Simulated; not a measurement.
# Eu8Si4, r2SCAN: a self-consistent calculation at fixed positions

Program: an electronic-structure code (development build), plane waves with its own PAW datasets. The cell is a known structure type with other elements put in, then strained and with its atoms displaced. It was generated, and needn't be a real material.

## Input

Lengths are in Å, energies in eV and positions fractional. Keys for the starting density, mixing and convergence are left out.

```yaml
crystal:
  lattice:
    - [7.957032, 0.051962, 0.028335]
    - [0.033525, 5.153101, -0.0527]
    - [0.033906, -0.097739, 9.660243]
  atoms:
    - { symbol: Eu, position: [0.028682, 0.250887, 0.678809] }
    - { symbol: Eu, position: [0.477451, 0.721792, 0.191223] }
    - { symbol: Eu, position: [0.523624, 0.246597, 0.811402] }
    - { symbol: Eu, position: [0.990887, 0.76153, 0.296145] }
    - { symbol: Si, position: [0.240782, 0.254778, 0.425859] }
    - { symbol: Si, position: [0.24427, 0.746746, 0.898482] }
    - { symbol: Si, position: [0.750454, 0.276931, 0.095207] }
    - { symbol: Si, position: [0.757777, 0.770056, 0.587392] }
    - { symbol: Eu, position: [0.15259, 0.252897, 0.071264] }
    - { symbol: Eu, position: [0.350989, 0.737651, 0.57488] }
    - { symbol: Eu, position: [0.665369, 0.278907, 0.429194] }
    - { symbol: Eu, position: [0.857579, 0.740286, 0.918591] }
kpoints:
  mp_grid: { grid: [3, 4, 2], shift: [0.0, 0.5, 0.0] }
magnetization:
  spin_polarized: false
scf:
  occupations: { method: fermi_dirac }
  lower_state_search: standard
hamiltonian:
  pseudopotentials: { kind: paw }
  xc: r2scan
basis:
  ecutwfc: 500
```

## Result

- Free energy: -72742.3446 eV per cell, -6061.8620 eV per atom (its zero depends on the PAW datasets)
- Energy extrapolated to zero smearing: -72741.7055 eV per cell
- Valence electrons: 152
- k-points at the start of the run: 12
- Spin: not polarised

Electrons near each atom are the smooth valence density's integral over a sphere (radii in Å: Eu 1.40, Si 1.40). The spheres may overlap, only waves up to 11 Å⁻¹ are summed, and the values aren't ionic charges.

| Atom | Electrons |
|---|---|
| Eu 1 | 14.68 |
| Eu 2 | 14.66 |
| Eu 3 | 14.66 |
| Eu 4 | 14.66 |
| Si 5 | 3.07 |
| Si 6 | 3.06 |
| Si 7 | 3.05 |
| Si 8 | 3.05 |
| Eu 9 | 14.72 |
| Eu 10 | 14.72 |
| Eu 11 | 14.71 |
| Eu 12 | 14.71 |

Long-wave Fourier components of the smooth valence density, as its integral over the cell times exp(-iG·r), in electrons:

| h k l | d, Å | Re | Im |
|---|---|---|---|
| 0 0 1 | 9.659 | -0.47 | 0.65 |
| 1 0 0 | 7.956 | 2.12 | -1.49 |
| 1 0 1 | 6.163 | 8.45 | -1.27 |
| 1 0 -1 | 6.119 | 8.76 | 0.21 |
| 0 1 0 | 5.152 | -6.07 | -0.04 |
| 0 0 2 | 4.829 | -2.62 | -2.37 |
| 0 1 -1 | 4.585 | -18.6 | -0.77 |
| 0 1 1 | 4.508 | 19.6 | 3.35 |
| 1 1 0 | 4.351 | 5.19 | -1.29 |
| 1 -1 0 | 4.299 | 2.56 | -0.99 |
| 1 0 2 | 4.142 | -28.1 | -0.65 |
| 1 0 -2 | 4.115 | 28.5 | 0.96 |
| 1 1 -1 | 3.987 | -24.8 | 8.45 |
| 2 0 0 | 3.978 | 21.3 | -1.82 |

This state isn't known to be the ground state.
